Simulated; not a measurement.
# Ge4Rh4Lu4, a composed functional: a self-consistent calculation at fixed positions

Program: an electronic-structure code (development build), plane waves with its own PAW datasets. The cell is strained, with displaced atoms. It was generated, and needn't be a real material.

## Input

Lengths are in Å, energies in eV and positions fractional. Keys for the starting density, mixing and convergence are left out.

```yaml
crystal:
  lattice:
    - [6.573783, -0.020609, -0.028209]
    - [-0.012899, 4.124062, -0.020422]
    - [-0.031379, -0.036295, 7.28813]
  atoms:
    - { symbol: Ge, position: [0.785111, 0.24547, 0.605255] }
    - { symbol: Ge, position: [0.718738, 0.75856, 0.105434] }
    - { symbol: Ge, position: [0.287211, 0.259767, 0.899056] }
    - { symbol: Ge, position: [0.22471, 0.748451, 0.396406] }
    - { symbol: Rh, position: [0.154295, 0.239933, 0.553688] }
    - { symbol: Rh, position: [0.34235, 0.728751, 0.066853] }
    - { symbol: Rh, position: [0.660086, 0.272915, 0.933676] }
    - { symbol: Rh, position: [0.832367, 0.733573, 0.42645] }
    - { symbol: Lu, position: [0.494861, 0.237166, 0.310012] }
    - { symbol: Lu, position: [0.988776, 0.740541, 0.793435] }
    - { symbol: Lu, position: [0.996192, 0.252392, 0.190285] }
    - { symbol: Lu, position: [0.497326, 0.757442, 0.693176] }
kpoints:
  mp_grid: { grid: [3, 5, 3], shift: [0.5, 0.5, 0.0] }
magnetization:
  spin_polarized: false
scf:
  occupations: { method: fermi_dirac, width: 0.0144 }
  lower_state_search: "off"
hamiltonian:
  pseudopotentials: { kind: paw }
  xc: { exchange: r2scan, correlation: pbesol }
basis:
  ecutwfc: 500
```

## Result

- Free energy: -101958.7280 eV per cell, -8496.5607 eV per atom (its zero depends on the PAW datasets)
- Energy extrapolated to zero smearing: -101958.7266 eV per cell
- Valence electrons: 224
- k-points at the start of the run: 23
- Spin: not polarised

Electrons near each atom are the smooth valence density's integral over a sphere (radii in Å: Ge 1.40, Rh 1.40, Lu 1.40). The spheres may overlap, only waves up to 11 Å⁻¹ are summed, and the values aren't ionic charges.

| Atom | Electrons |
|---|---|
| Ge 1 | 13.58 |
| Ge 2 | 13.59 |
| Ge 3 | 13.54 |
| Ge 4 | 13.58 |
| Rh 5 | 16.65 |
| Rh 6 | 16.66 |
| Rh 7 | 16.65 |
| Rh 8 | 16.64 |
| Lu 9 | 23.05 |
| Lu 10 | 23.03 |
| Lu 11 | 23.03 |
| Lu 12 | 23.02 |

Long-wave Fourier components of the smooth valence density, as the integral over the cell of the density times exp(-iG·r), in electrons:

| h k l | d, Å | Re | Im |
|---|---|---|---|
| 0 0 1 | 7.288 | -1.95 | -1.13 |
| 1 0 0 | 6.574 | -1.05 | 1.80 |
| 1 0 -1 | 4.902 | -4.99 | 0.79 |
| 1 0 1 | 4.860 | -8.58 | 1.53 |
| 0 1 0 | 4.124 | -3.03 | -0.02 |
| 0 0 2 | 3.644 | -13.5 | -0.65 |
| 0 1 -1 | 3.604 | 21.4 | 0.00 |
| 0 1 1 | 3.574 | -29.8 | -2.23 |
| 1 -1 0 | 3.503 | -0.76 | 1.02 |
| 1 1 0 | 3.483 | -3.35 | -1.84 |
| 2 0 0 | 3.287 | 14.9 | 6.39 |
| 1 0 -2 | 3.199 | -11.9 | 1.04 |
| 1 0 2 | 3.175 | 8.28 | -6.52 |
| 1 -1 1 | 3.162 | 0.54 | 1.93 |

This state isn't known to be the ground state.
